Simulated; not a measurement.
# Cu2Ce2Sn2, a composed functional: a self-consistent calculation at fixed positions

Program: an electronic-structure code (development build), plane waves with its own PAW datasets. The cell is a slab in vacuum. It was generated, and needn't be a real material.

## Input

Lengths are in Å, energies in eV and positions fractional. Keys for the starting density, mixing and convergence are left out.

```yaml
crystal:
  lattice:
    - [4.651312, 0.0, 0.0]
    - [2.33822, 3.99773, 0.0]
    - [0.0, 0.0, 18.679823]
  atoms:
    - { symbol: Cu, position: [0.393293, 0.319821, 0.042387] }
    - { symbol: Cu, position: [0.619444, 0.698344, 0.271419] }
    - { symbol: Ce, position: [0.062625, 0.953838, 0.385971] }
    - { symbol: Ce, position: [0.07186, 0.000642, 0.167192] }
    - { symbol: Sn, position: [0.302465, 0.325155, 0.282784] }
    - { symbol: Sn, position: [0.636837, 0.690627, 0.065989] }
kpoints:
  mp_grid: { grid: [5, 5, 1], shift: [0.0, 0.5, 0.0] }
magnetization:
  spin_polarized: false
scf:
  occupations: { method: fermi_dirac }
  lower_state_search: "off"
hamiltonian:
  pseudopotentials: { kind: paw }
  xc: { exchange: rpw86, correlation: vwn5 }
basis:
  ecutwfc: 420
```

## Result

- Free energy: -39033.9020 eV per cell, -6505.6503 eV per atom (its zero depends on the PAW datasets)
- Energy extrapolated to zero smearing: -39033.5440 eV per cell
- Valence electrons: 90
- k-points at the start of the run: 13
- Spin: not polarised

Electrons near each atom are the smooth valence density's integral over a sphere (radii in Å: Cu 1.40, Ce 1.40, Sn 1.40). The spheres may overlap, only waves up to 11 Å⁻¹ are summed, and the values aren't ionic charges.

| Atom | Electrons |
|---|---|
| Cu 1 | 18.35 |
| Cu 2 | 18.54 |
| Ce 3 | 9.31 |
| Ce 4 | 9.31 |
| Sn 5 | 12.50 |
| Sn 6 | 12.41 |

Long-wave Fourier components of the smooth valence density, as its integral over the cell times exp(-iG·r), in electrons:

| h k l | d, Å | Re | Im |
|---|---|---|---|
| 0 0 1 | 18.680 | 22.5 | -60.4 |
| 0 0 2 | 9.340 | -9.06 | -7.47 |
| 0 0 3 | 6.227 | 26.2 | -5.57 |
| 0 0 4 | 4.670 | 17.7 | -33.6 |
| 1 1 0 | 4.026 | -9.57 | -4.41 |
| 1 0 0 | 4.015 | -22.3 | -6.52 |
| 0 1 0 | 3.998 | -7.29 | 2.99 |
| 1 1 1 | 3.936 | -17.4 | 13.5 |
| 1 1 -1 | 3.936 | 2.57 | -0.33 |
| 1 0 1 | 3.925 | -19.6 | 9.97 |
| 1 0 -1 | 3.925 | -15.3 | -13.6 |
| 0 1 1 | 3.909 | -2.09 | -4.15 |
| 0 1 -1 | 3.909 | -17.2 | -10.3 |
| 0 0 5 | 3.736 | -10.3 | -33.1 |

This state isn't known to be the ground state.
